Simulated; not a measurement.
# Sn2Zn2Cl, r2SCAN: a self-consistent calculation at fixed positions

Program: an electronic-structure code (development build), plane waves with its own PAW datasets. The cell is a known structure type with other elements put in, then strained and with its atoms displaced. It was generated, and needn't be a real material.

## Input

Lengths are in Å, energies in eV and positions fractional. Keys for the starting density, mixing and convergence are left out.

```yaml
crystal:
  lattice:
    - [-0.00827, 3.913657, -0.082807]
    - [3.819458, -0.00827, -0.003266]
    - [1.911024, 2.090352, -6.681126]
  atoms:
    - { symbol: Sn, position: [0.255892, 0.141178, 0.69364] }
    - { symbol: Sn, position: [0.850262, 0.843493, 0.32107] }
    - { symbol: Zn, position: [0.763846, 0.241188, 0.505433] }
    - { symbol: Zn, position: [0.273554, 0.725153, 0.465517] }
    - { symbol: Cl, position: [0.473628, 0.443129, 0.038745] }
kpoints:
  mp_grid: { grid: [5, 5, 3], shift: [0.5, 0.0, 0.0] }
magnetization:
  spin_polarized: false
scf:
  occupations: { method: fermi_dirac }
  lower_state_search: "off"
hamiltonian:
  pseudopotentials: { kind: paw }
  xc: r2scan
basis:
  ecutwfc: 500
```

## Result

- Free energy: -19805.3075 eV per cell, -3961.0615 eV per atom (its zero depends on the PAW datasets)
- Energy extrapolated to zero smearing: -19805.2773 eV per cell
- Valence electrons: 59
- k-points at the start of the run: 38
- Spin: not polarised

Electrons near each atom are the smooth valence density's integral over a sphere (radii in Å: Sn 1.40, Zn 1.40, Cl 1.28). The spheres may overlap, only waves up to 11 Å⁻¹ are summed, and the values aren't ionic charges.

| Atom | Electrons |
|---|---|
| Sn 1 | 12.75 |
| Sn 2 | 12.92 |
| Zn 3 | 12.62 |
| Zn 4 | 12.32 |
| Cl 5 | 6.16 |

Long-wave Fourier components of the smooth valence density, as its integral over the cell times exp(-iG·r), in electrons:

| h k l | d, Å | Re | Im |
|---|---|---|---|
| 0 0 1 | 6.634 | -25.2 | -3.02 |
| 1 0 1 | 3.795 | 7.31 | -5.07 |
| 1 0 0 | 3.710 | 0.12 | -2.44 |
| 0 1 1 | 3.672 | 8.34 | 0.14 |
| 0 1 0 | 3.669 | 6.03 | -1.10 |
| 0 0 2 | 3.317 | 8.38 | 2.42 |
| 1 0 2 | 2.993 | -12.9 | 7.37 |
| 0 1 2 | 2.893 | -23.7 | -0.25 |
| 0 1 -1 | 2.888 | -19.3 | -3.37 |
| 1 0 -1 | 2.871 | -15.4 | 2.53 |
| 1 -1 0 | 2.739 | 0.49 | -2.32 |
| 1 1 1 | 2.727 | 0.83 | -5.15 |
| 1 -1 1 | 2.557 | 16.8 | -2.75 |
| 1 1 2 | 2.549 | 15.0 | 3.50 |

This state isn't known to be the ground state.
